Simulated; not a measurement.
# Eu3Ir7BSi, a composed functional: a self-consistent calculation at fixed positions

Program: an electronic-structure code (development build), plane waves with its own PAW datasets. The cell is a crystal's, with a point defect. It was generated, and needn't be a real material.

## Input

Lengths are in Å, energies in eV and positions fractional. Keys for the starting density, mixing and convergence are left out.

```yaml
crystal:
  lattice:
    - [5.454046, 0.022126, 0.001127]
    - [-2.707861, 4.784834, 0.003937]
    - [-2.719085, 1.594715, 7.548862]
  atoms:
    - { symbol: Eu, position: [0.137036, 0.819272, 0.445948] }
    - { symbol: Eu, position: [0.83479, 0.13669, 0.563186] }
    - { symbol: Eu, position: [0.028209, 0.016954, 0.984757] }
    - { symbol: Ir, position: [0.581101, 0.444798, 0.208201] }
    - { symbol: Ir, position: [0.564157, 0.935169, 0.196613] }
    - { symbol: Ir, position: [0.095512, 0.457225, 0.172837] }
    - { symbol: Ir, position: [0.422056, 0.541828, 0.802323] }
    - { symbol: Ir, position: [0.916568, 0.563707, 0.785216] }
    - { symbol: Ir, position: [0.422849, 0.06676, 0.785249] }
    - { symbol: Ir, position: [0.516779, 0.528122, 0.475349] }
    - { symbol: B, position: [0.329591, 0.687522, 0.006683] }
    - { symbol: Si, position: [0.665836, 0.343084, 0.982837] }
kpoints:
  mp_grid: { grid: [4, 4, 3], shift: [0.5, 0.5, 0.0] }
magnetization:
  spin_polarized: false
scf:
  occupations: { method: cold, width: 0.0321 }
hamiltonian:
  pseudopotentials: { kind: paw }
  xc: { exchange: r2scan, correlation: pbe }
basis:
  ecutwfc: 500
```

## Result

- Free energy: -110743.9755 eV per cell, -9228.6646 eV per atom (its zero depends on the PAW datasets)
- Energy extrapolated to zero smearing: -110743.9757 eV per cell
- Valence electrons: 177
- k-points at the start of the run: 24
- Spin: not polarised

Electrons near each atom are the smooth valence density's integral over a sphere (radii in Å: Eu 1.40, Ir 1.40, B 1.15, Si 1.40). The spheres may overlap, only waves up to 11 Å⁻¹ are summed, and the values aren't ionic charges.

| Atom | Electrons |
|---|---|
| Eu 1 | 14.76 |
| Eu 2 | 14.75 |
| Eu 3 | 14.81 |
| Ir 4 | 16.29 |
| Ir 5 | 16.39 |
| Ir 6 | 16.55 |
| Ir 7 | 16.43 |
| Ir 8 | 16.39 |
| Ir 9 | 16.31 |
| Ir 10 | 16.06 |
| B 11 | 3.56 |
| Si 12 | 5.99 |

Long-wave Fourier components of the smooth valence density, as its integral over the cell times exp(-iG·r), in electrons:

| h k l | d, Å | Re | Im |
|---|---|---|---|
| 0 0 1 | 7.548 | 5.60 | 1.74 |
| 0 1 0 | 4.690 | -15.2 | 3.34 |
| 1 0 0 | 4.657 | -13.2 | -0.94 |
| 1 -1 -1 | 4.626 | -11.8 | 0.59 |
| 0 1 1 | 4.419 | 4.15 | -1.48 |
| 1 0 -1 | 4.384 | 1.10 | -11.0 |
| 1 -1 0 | 4.359 | -1.24 | -2.17 |
| 0 0 2 | 3.774 | -14.6 | -0.65 |
| 0 1 -1 | 3.656 | -0.99 | -8.59 |
| 1 0 1 | 3.644 | 6.12 | -1.90 |
| 1 -1 -2 | 3.628 | -1.27 | -6.04 |
| 0 1 2 | 3.296 | 7.37 | -0.16 |
| 1 0 -2 | 3.278 | 11.8 | 1.90 |
| 1 -1 1 | 3.268 | 10.8 | 1.72 |

This state isn't known to be the ground state.
